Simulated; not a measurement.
# O6Ga2Si2Ca, PBE: a self-consistent calculation at fixed positions

Program: an electronic-structure code (development build), plane waves with its own PAW datasets. The cell is disordered. It was generated, and needn't be a real material.

## Input

Lengths are in Å, energies in eV and positions fractional. Keys for the starting density, mixing and convergence are left out.

```yaml
crystal:
  lattice:
    - [5.897464, -0.861596, -0.592014]
    - [0.068025, 5.201202, -0.738974]
    - [0.151458, 0.140189, 4.334366]
  atoms:
    - { symbol: O, position: [0.134339, 0.29185, 0.153591] }
    - { symbol: O, position: [0.330526, 0.590252, 0.214117] }
    - { symbol: Ga, position: [0.656632, 0.413604, 0.358086] }
    - { symbol: Ga, position: [0.351914, 0.985911, 0.077543] }
    - { symbol: O, position: [0.250864, 0.896512, 0.537715] }
    - { symbol: O, position: [0.040699, 0.472048, 0.848807] }
    - { symbol: O, position: [0.029928, 0.615743, 0.40419] }
    - { symbol: O, position: [0.491238, 0.202513, 0.711707] }
    - { symbol: Si, position: [0.987581, 0.13709, 0.532337] }
    - { symbol: Si, position: [0.369102, 0.568957, 0.712259] }
    - { symbol: Ca, position: [0.79942, 0.827866, 0.974282] }
kpoints:
  mp_grid: { grid: [3, 4, 4], shift: [0.5, 0.5, 0.0] }
magnetization:
  spin_polarized: false
scf:
  occupations: { method: fermi_dirac }
  lower_state_search: "off"
hamiltonian:
  pseudopotentials: { kind: paw }
  xc: pbe
basis:
  ecutwfc: 420
```

## Result

- Free energy: -14044.2157 eV per cell, -1276.7469 eV per atom (its zero depends on the PAW datasets)
- Energy extrapolated to zero smearing: -14044.1334 eV per cell
- Valence electrons: 80
- k-points at the start of the run: 24
- Spin: not polarised

Electrons near each atom are the smooth valence density's integral over a sphere (radii in Å: O 0.95, Ga 1.40, Si 1.40, Ca 1.40). The spheres may overlap, only waves up to 11 Å⁻¹ are summed, and the values aren't ionic charges.

| Atom | Electrons |
|---|---|
| O 1 | 5.49 |
| O 2 | 5.54 |
| Ga 3 | 11.93 |
| Ga 4 | 12.01 |
| O 5 | 5.52 |
| O 6 | 5.50 |
| O 7 | 5.43 |
| O 8 | 5.51 |
| Si 9 | 3.20 |
| Si 10 | 3.39 |
| Ca 11 | 8.53 |

Long-wave Fourier components of the smooth valence density, as its integral over the cell times exp(-iG·r), in electrons:

| h k l | d, Å | Re | Im |
|---|---|---|---|
| 1 0 0 | 5.929 | -3.74 | -10.8 |
| 0 1 0 | 5.183 | -4.82 | -0.29 |
| 0 0 1 | 4.299 | 3.86 | -11.4 |
| 1 -1 0 | 4.167 | -8.74 | -13.8 |
| 1 1 0 | 3.682 | -4.78 | -3.50 |
| 1 0 -1 | 3.626 | 2.63 | -6.86 |
| 0 1 -1 | 3.518 | 10.5 | -3.30 |
| 1 0 1 | 3.351 | -2.27 | -1.72 |
| 0 1 1 | 3.134 | 10.3 | 9.56 |
| 1 -1 1 | 3.048 | 2.24 | 9.53 |
| 1 1 -1 | 3.003 | -9.46 | 6.40 |
| 2 0 0 | 2.964 | -4.31 | 1.06 |
| 1 -1 -1 | 2.939 | 5.95 | 10.7 |
| 2 -1 0 | 2.723 | 4.79 | 24.9 |

This state isn't known to be the ground state.
